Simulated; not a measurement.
# Pb2Ti2O6, a composed functional: a self-consistent calculation at fixed positions

Program: an electronic-structure code (development build), plane waves with its own PAW datasets. The cell is a slab in vacuum. It was generated, and needn't be a real material.

## Input

Lengths are in Å, energies in eV and positions fractional. Keys for the starting density, mixing and convergence are left out.

```yaml
crystal:
  lattice:
    - [3.963001, 0.0, 0.0]
    - [0.042919, -3.972009, 0.0]
    - [0.0, 0.0, 23.34096465]
  atoms:
    - { symbol: Pb, position: [0.978079, 0.015973, 0.45607138], spin: 0.0 }
    - { symbol: Pb, position: [0.996749, 0.979961, 0.63239254], spin: 0.0 }
    - { symbol: Ti, position: [0.476663, 0.512381, 0.37302937], spin: 1.0 }
    - { symbol: Ti, position: [0.553962, 0.543123, 0.5430097], spin: 1.0 }
    - { symbol: O, position: [0.514026, 0.519151, 0.45402894], spin: 0.0 }
    - { symbol: O, position: [0.503548, 0.553536, 0.63583339], spin: 0.0 }
    - { symbol: O, position: [0.009678, 0.509729, 0.36461851], spin: 0.0 }
    - { symbol: O, position: [0.039784, 0.496581, 0.54381831], spin: 0.0 }
    - { symbol: O, position: [0.494331, 0.020831, 0.36416661], spin: 0.0 }
    - { symbol: O, position: [0.502995, 0.984087, 0.54211479], spin: 0.0 }
kpoints:
  mp_grid: { grid: [5, 5, 1], shift: [0.5, 0.0, 0.0] }
magnetization:
  spin_polarized: true
scf:
  occupations: { method: cold, width: 0.1898 }
hamiltonian:
  pseudopotentials: { kind: paw }
  xc: { exchange: { slater: 0.55, rpw86: 0.45 }, correlation: pbe }
efield:
  axis: 3
  dipole_correction: true
basis:
  ecutwfc: 420
```

## Result

- Free energy: -31745.0077 eV per cell, -3174.5008 eV per atom (its zero depends on the PAW datasets)
- Energy extrapolated to zero smearing: -31745.0077 eV per cell
- Valence electrons: 88
- k-points at the start of the run: 13
- Spin: collinear, with every site's spin moment under 0.01 μB

Electrons near each atom are the smooth valence density's integral over a sphere (radii in Å: Pb 1.40, Ti 1.40, O 0.95). The spheres may overlap, only waves up to 11 Å⁻¹ are summed, and the values aren't ionic charges.

| Atom | Electrons |
|---|---|
| Pb 1 | 11.75 |
| Pb 2 | 11.72 |
| Ti 3 | 11.67 |
| Ti 4 | 11.84 |
| O 5 | 5.64 |
| O 6 | 5.46 |
| O 7 | 5.60 |
| O 8 | 5.62 |
| O 9 | 5.58 |
| O 10 | 5.67 |

Long-wave Fourier components of the smooth valence density, as its integral over the cell times exp(-iG·r), in electrons:

| h k l | d, Å | Re | Im |
|---|---|---|---|
| 0 0 1 | 23.341 | -71.4 | -1.92 |
| 0 0 2 | 11.671 | 32.3 | 2.32 |
| 0 0 3 | 7.780 | 4.87 | -0.40 |
| 0 0 4 | 5.835 | -20.3 | -3.31 |
| 0 0 5 | 4.668 | 11.7 | 7.05 |
| 0 1 0 | 3.972 | -8.18 | 5.56 |
| 1 0 0 | 3.963 | -8.32 | 1.95 |
| 0 1 1 | 3.916 | 4.08 | 1.25 |
| 0 1 -1 | 3.916 | 9.57 | -10.1 |
| 1 0 1 | 3.907 | 5.44 | 3.34 |
| 1 0 -1 | 3.907 | 8.37 | -7.83 |
| 0 0 6 | 3.890 | 6.70 | -8.75 |
| 0 1 2 | 3.760 | 0.55 | -4.36 |
| 0 1 -2 | 3.760 | -7.42 | 7.83 |

This state isn't known to be the ground state.
